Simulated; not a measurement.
# MnBr2, a composed functional: a self-consistent calculation at fixed positions

Program: an electronic-structure code (development build), plane waves with its own PAW datasets. The cell is strained, with displaced atoms. It was generated, and needn't be a real material.

## Input

Lengths are in Å, energies in eV and positions fractional. Keys for the starting density, mixing and convergence are left out.

```yaml
crystal:
  lattice:
    - [3.814775, -0.113035, -0.052882]
    - [-2.005279, 3.29154, 0.003381]
    - [-0.085691, -0.043147, 6.473744]
  atoms:
    - { symbol: Mn, position: [0.018517, 0.016011, 0.010529], spin: 4.5 }
    - { symbol: Br, position: [0.334678, 0.694334, 0.256331] }
    - { symbol: Br, position: [0.663074, 0.30429, 0.757907] }
kpoints:
  mp_grid: { grid: [3, 3, 2], shift: [0, 0, 0] }
magnetization:
  spin_polarized: true
scf:
  occupations: { method: gaussian, width: 0.019 }
hamiltonian:
  pseudopotentials: { kind: paw }
  xc:
    exchange: hjs_pbesol
    correlation: pbesol
    exx: { coeff: 0.215, omega: 0.229 }
basis:
  ecutwfc: 420
```

## Result

The hybrid ran on the mesh above. Its free energy and density were then corrected to a 6×6×3 mesh, by adding the change that a PBEsol run showed between the two meshes.

- Free energy: -9377.5717 eV per cell, -3125.8572 eV per atom (its zero depends on the PAW datasets)
- Valence electrons: 29
- k-points at the start of the run: 10
- Spin: collinear
- Total spin moment of the cell: about 5.0 μB

Electrons near each atom are the smooth valence density's integral over a sphere (radii in Å: Mn 1.40, Br 1.40). The spheres may overlap, only waves up to 11 Å⁻¹ are summed, and the values aren't ionic charges. The spin moments are the program's own, from other spheres that don't overlap.

| Atom | Electrons | Spin moment, μB |
|---|---|---|
| Mn 1 | 13.77 | 4.53 |
| Br 2 | 6.12 | 0.08 |
| Br 3 | 6.11 | 0.08 |

Long-wave Fourier components of the smooth valence density, as its integral over the cell times exp(-iG·r), in electrons:

| h k l | d, Å | Re | Im |
|---|---|---|---|
| 0 0 1 | 6.471 | 13.5 | -0.88 |
| 1 -1 0 | 3.371 | 6.51 | -0.18 |
| 0 0 2 | 3.236 | 4.13 | -0.83 |
| 0 1 0 | 3.230 | 8.45 | -1.09 |
| 1 0 0 | 3.198 | 7.30 | -1.26 |
| 1 -1 -1 | 3.010 | 5.75 | 0.30 |
| 1 -1 1 | 2.969 | 14.5 | -1.02 |
| 0 1 -1 | 2.908 | 5.02 | -0.61 |
| 1 0 -1 | 2.903 | 14.6 | -0.27 |
| 0 1 1 | 2.873 | 14.8 | -1.87 |
| 1 0 1 | 2.833 | 5.37 | -1.65 |
| 1 -1 -2 | 2.354 | 10.5 | 1.19 |
| 1 -1 2 | 2.315 | 10.5 | -1.45 |
| 1 0 -2 | 2.310 | 10.2 | 0.29 |

This state isn't known to be the ground state.
